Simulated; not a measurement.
# RbF, CAM-B3LYP: a self-consistent calculation at fixed positions

Program: an electronic-structure code (development build), plane waves with its own PAW datasets. The cell matches entry 9008708 of the Crystallography Open Database, at 0.979 times its volume per atom.

## Input

Lengths are in Å, energies in eV and positions fractional. Keys for the starting density, mixing and convergence are left out.

```yaml
crystal:
  lattice:
    - [0.0, 2.799681, 2.799681]
    - [2.799681, 0.0, 2.799681]
    - [2.799681, 2.799681, 0.0]
  atoms:
    - { symbol: Rb, position: [0.0, 0.0, 0.0] }
    - { symbol: F, position: [0.5, 0.5, 0.5] }
kpoints:
  mp_grid: { grid: [3, 3, 3], shift: [0, 0, 0] }
magnetization:
  spin_polarized: false
scf:
  occupations: { method: fermi_dirac }
hamiltonian:
  pseudopotentials: { kind: paw }
  xc: cam_b3lyp
basis:
  ecutwfc: 420
```

## Result

The hybrid ran on the mesh above. Its free energy and density were then corrected to a 6×6×6 mesh, by adding the change that a BLYP run showed between the two meshes.

- Free energy: -4095.6666 eV per cell, -2047.8333 eV per atom (its zero depends on the PAW datasets)
- Valence electrons: 16
- k-points at the start of the run: 4
- Spin: not polarised

Electrons near each atom are the smooth valence density's integral over a sphere (radii in Å: Rb 1.40, F 0.96). The spheres may overlap, only waves up to 11 Å⁻¹ are summed, and the values aren't ionic charges.

| Atom | Electrons |
|---|---|
| Rb 1 | 7.48 |
| F 2 | 6.71 |

Long-wave Fourier components of the smooth valence density, as its integral over the cell times exp(-iG·r), in electrons:

| h k l | d, Å | Re | Im |
|---|---|---|---|
| 0 1 0 | 3.233 | -1.25 | 0.00 |
| 1 0 0 | 3.233 | -1.25 | 0.00 |
| 0 0 1 | 3.233 | -1.25 | 0.00 |
| 1 1 1 | 3.233 | -1.25 | 0.00 |
| 0 1 1 | 2.800 | 9.22 | 0.00 |
| 1 0 1 | 2.800 | 9.22 | 0.00 |
| 1 1 0 | 2.800 | 9.22 | 0.00 |
| 1 -1 0 | 1.980 | 5.71 | 0.00 |
| 0 1 -1 | 1.980 | 5.71 | 0.00 |
| 1 0 -1 | 1.980 | 5.71 | 0.00 |
| 1 1 2 | 1.980 | 5.71 | 0.00 |
| 1 2 1 | 1.980 | 5.71 | 0.00 |
| 2 1 1 | 1.980 | 5.71 | 0.00 |
| 1 -1 1 | 1.688 | -2.23 | 0.00 |

This state isn't known to be the ground state.
